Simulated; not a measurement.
# Cr6Sb2N2, a composed functional: a self-consistent calculation at fixed positions

Program: an electronic-structure code (development build), plane waves with its own PAW datasets. The cell is a known structure type with other elements put in, at an estimated volume. It was generated, and needn't be a real material.

## Input

Lengths are in Å, energies in eV and positions fractional. Keys for the starting density, mixing and convergence are left out.

```yaml
crystal:
  lattice:
    - [5.63113, 0.0, 0.0]
    - [0.0, 5.63113, 0.0]
    - [0.0, 0.0, 4.20318]
  atoms:
    - { symbol: Cr, position: [0.2041, 0.7041, 0.0655] }
    - { symbol: Cr, position: [0.7041, 0.7959, 0.9345] }
    - { symbol: Cr, position: [0.7959, 0.2959, 0.0655] }
    - { symbol: Cr, position: [0.2959, 0.2041, 0.9345] }
    - { symbol: Sb, position: [0.0, 0.5, 0.548] }
    - { symbol: Sb, position: [0.5, 0.0, 0.452] }
    - { symbol: Cr, position: [0.0, 0.0, 0.5] }
    - { symbol: Cr, position: [0.5, 0.5, 0.5] }
    - { symbol: "N", position: [0.0, 0.0, 0.0] }
    - { symbol: "N", position: [0.5, 0.5, 0.0] }
kpoints:
  mp_grid: { grid: [3, 3, 4], shift: [0.0, 0.0, 0.5] }
magnetization:
  spin_polarized: false
scf:
  occupations: { method: fermi_dirac }
  lower_state_search: "off"
hamiltonian:
  pseudopotentials: { kind: paw }
  xc: { exchange: { b88: 0.35, rpbe: 0.65 }, correlation: pbe }
basis:
  ecutwfc: 420
```

## Result

- Free energy: -34062.5732 eV per cell, -3406.2573 eV per atom (its zero depends on the PAW datasets)
- Energy extrapolated to zero smearing: -34062.3597 eV per cell
- Valence electrons: 124
- k-points at the start of the run: 6
- Spin: not polarised

Electrons near each atom are the smooth valence density's integral over a sphere (radii in Å: Cr 1.40, Sb 1.40, N 1.02). The spheres may overlap, only waves up to 11 Å⁻¹ are summed, and the values aren't ionic charges.

| Atom | Electrons |
|---|---|
| Cr 1 | 13.70 |
| Cr 2 | 13.70 |
| Cr 3 | 13.70 |
| Cr 4 | 13.70 |
| Sb 5 | 13.39 |
| Sb 6 | 13.39 |
| Cr 7 | 13.58 |
| Cr 8 | 13.58 |
| N 9 | 4.98 |
| N 10 | 4.98 |

Long-wave Fourier components of the smooth valence density, as its integral over the cell times exp(-iG·r), in electrons:

| h k l | d, Å | Re | Im |
|---|---|---|---|
| 0 0 1 | 4.203 | 5.45 | 0.00 |
| 1 1 0 | 3.982 | 4.65 | 0.00 |
| 1 -1 0 | 3.982 | 4.65 | 0.00 |
| 0 1 1 | 3.368 | 0.00 | -1.10 |
| 0 1 -1 | 3.368 | 0.00 | 1.10 |
| 1 0 1 | 3.368 | 0.00 | 1.10 |
| 1 0 -1 | 3.368 | 0.00 | -1.10 |
| 1 1 1 | 2.891 | 1.82 | -13.6 |
| 1 1 -1 | 2.891 | 1.82 | 13.6 |
| 1 -1 1 | 2.891 | 1.82 | 13.6 |
| 1 -1 -1 | 2.891 | 1.82 | -13.6 |
| 0 2 0 | 2.816 | 10.9 | 0.00 |
| 2 0 0 | 2.816 | 10.9 | 0.00 |
| 1 2 0 | 2.518 | -17.3 | 0.00 |

This state isn't known to be the ground state.
